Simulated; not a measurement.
# SnSrY2S4, HSE06: a self-consistent calculation at fixed positions

Program: an electronic-structure code (development build), plane waves with its own PAW datasets. The cell is a known structure type with other elements put in, at an estimated volume. It was generated, and needn't be a real material.

## Input

Lengths are in Å, energies in eV and positions fractional. Keys for the starting density, mixing and convergence are left out.

```yaml
crystal:
  lattice:
    - [-3.512117, 3.512117, 4.176144]
    - [3.512117, -3.512117, 4.176144]
    - [3.512117, 3.512117, -4.176144]
  atoms:
    - { symbol: Sn, position: [0.0, 0.0, 0.0] }
    - { symbol: Sr, position: [0.5, 0.5, 0.0] }
    - { symbol: "Y", position: [0.25, 0.75, 0.5] }
    - { symbol: "Y", position: [0.75, 0.25, 0.5] }
    - { symbol: S, position: [0.03526, 0.03526, 0.4132] }
    - { symbol: S, position: [0.96474, 0.37794, 0.0] }
    - { symbol: S, position: [0.62206, 0.62206, 0.5868] }
    - { symbol: S, position: [0.37794, 0.96474, 0.0] }
kpoints:
  mp_grid: { grid: [2, 2, 2], shift: [0, 0, 0] }
magnetization:
  spin_polarized: false
scf:
  occupations: { method: fermi_dirac }
hamiltonian:
  pseudopotentials: { kind: paw }
  xc: hse06
basis:
  ecutwfc: 420
```

## Result

The hybrid ran on the mesh above. Its free energy and density were then corrected to a 4×4×4 mesh, by adding the change that a PBE run showed between the two meshes.

- Free energy: -20897.1578 eV per cell, -2612.1447 eV per atom (its zero depends on the PAW datasets)
- Valence electrons: 70
- k-points at the start of the run: 4
- Spin: not polarised

Electrons near each atom are the smooth valence density's integral over a sphere (radii in Å: Sn 1.40, Sr 1.40, Y 1.40, S 1.32). The spheres may overlap, only waves up to 11 Å⁻¹ are summed, and the values aren't ionic charges.

| Atom | Electrons |
|---|---|
| Sn 1 | 12.34 |
| Sr 2 | 7.95 |
| Y 3 | 8.94 |
| Y 4 | 8.94 |
| S 5 | 5.49 |
| S 6 | 5.49 |
| S 7 | 5.49 |
| S 8 | 5.49 |

Long-wave Fourier components of the smooth valence density, as its integral over the cell times exp(-iG·r), in electrons:

| h k l | d, Å | Re | Im |
|---|---|---|---|
| 0 1 0 | 5.376 | 6.46 | 0.00 |
| 0 1 -1 | 5.376 | 6.46 | 0.00 |
| 1 0 0 | 5.376 | 6.46 | 0.00 |
| 1 0 -1 | 5.376 | 6.46 | 0.00 |
| 0 0 1 | 4.967 | 3.43 | 0.00 |
| 1 -1 0 | 4.967 | 3.43 | 0.00 |
| 1 1 -1 | 4.176 | -6.56 | 0.00 |
| 1 -1 1 | 3.512 | 15.3 | 0.00 |
| 1 -1 -1 | 3.512 | 15.3 | 0.00 |
| 0 2 -1 | 3.196 | 24.1 | 9.27 |
| 1 1 0 | 3.196 | 24.1 | -9.27 |
| 1 1 -2 | 3.196 | 24.1 | -9.27 |
| 2 0 -1 | 3.196 | 24.1 | 9.27 |
| 0 1 1 | 2.940 | 2.40 | -4.57 |

This state isn't known to be the ground state.
